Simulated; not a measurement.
# Co2F4, r2SCAN: a self-consistent calculation at fixed positions

Program: an electronic-structure code (development build), plane waves with its own PAW datasets. The cell is a known structure type with other elements put in, at an estimated volume. It was generated, and needn't be a real material.

## Input

Lengths are in Å, energies in eV and positions fractional. Keys for the starting density, mixing and convergence are left out.

```yaml
crystal:
  lattice:
    - [4.77349392, 0.0, 0.0]
    - [0.0, 4.77349392, 0.0]
    - [0.0, 0.0, 3.13786423]
  atoms:
    - { symbol: Co, position: [0.0, 0.0, 0.0], spin: 3.0 }
    - { symbol: Co, position: [0.5, 0.5, 0.5], spin: -3.0 }
    - { symbol: F, position: [0.304, 0.304, 0.0] }
    - { symbol: F, position: [0.696, 0.696, 0.0] }
    - { symbol: F, position: [0.804, 0.196, 0.5] }
    - { symbol: F, position: [0.196, 0.804, 0.5] }
kpoints:
  mp_grid: { grid: [4, 4, 6], shift: [0.5, 0.5, 0.5] }
magnetization:
  spin_polarized: true
scf:
  occupations: { method: fermi_dirac, width: 0.0363 }
hamiltonian:
  pseudopotentials: { kind: paw }
  xc: r2scan
basis:
  ecutwfc: 500
```

## Result

- Free energy: -13503.9650 eV per cell, -2250.6608 eV per atom (its zero depends on the PAW datasets)
- Energy extrapolated to zero smearing: -13503.9650 eV per cell
- Valence electrons: 62
- k-points at the start of the run: 18
- Spin: collinear
- Total spin moment of the cell: about 0.0 μB

Electrons near each atom are the smooth valence density's integral over a sphere (radii in Å: Co 1.39, F 0.96). The spheres may overlap, only waves up to 11 Å⁻¹ are summed, and the values aren't ionic charges. The spin moments are the program's own, from other spheres that don't overlap.

| Atom | Electrons | Spin moment, μB |
|---|---|---|
| Co 1 | 16.35 | 2.62 |
| Co 2 | 16.35 | -2.62 |
| F 3 | 6.77 | -0.03 |
| F 4 | 6.77 | -0.03 |
| F 5 | 6.77 | 0.03 |
| F 6 | 6.77 | 0.03 |

Long-wave Fourier components of the smooth valence density, as its integral over the cell times exp(-iG·r), in electrons:

| h k l | d, Å | Re | Im |
|---|---|---|---|
| 1 1 0 | 3.375 | 28.6 | 0.00 |
| 1 -1 0 | 3.375 | 28.6 | 0.00 |
| 0 1 1 | 2.622 | 16.4 | 0.00 |
| 0 1 -1 | 2.622 | 16.4 | 0.00 |
| 1 0 1 | 2.622 | 16.4 | 0.00 |
| 1 0 -1 | 2.622 | 16.4 | 0.00 |
| 0 2 0 | 2.387 | 7.26 | 0.00 |
| 2 0 0 | 2.387 | 7.26 | 0.00 |
| 1 1 1 | 2.298 | -16.3 | 0.00 |
| 1 1 -1 | 2.298 | -16.3 | 0.00 |
| 1 -1 1 | 2.298 | 16.3 | 0.00 |
| 1 -1 -1 | 2.298 | 16.3 | 0.00 |
| 1 2 0 | 2.135 | 10.2 | 0.00 |
| 1 -2 0 | 2.135 | -10.2 | 0.00 |

This state isn't known to be the ground state.
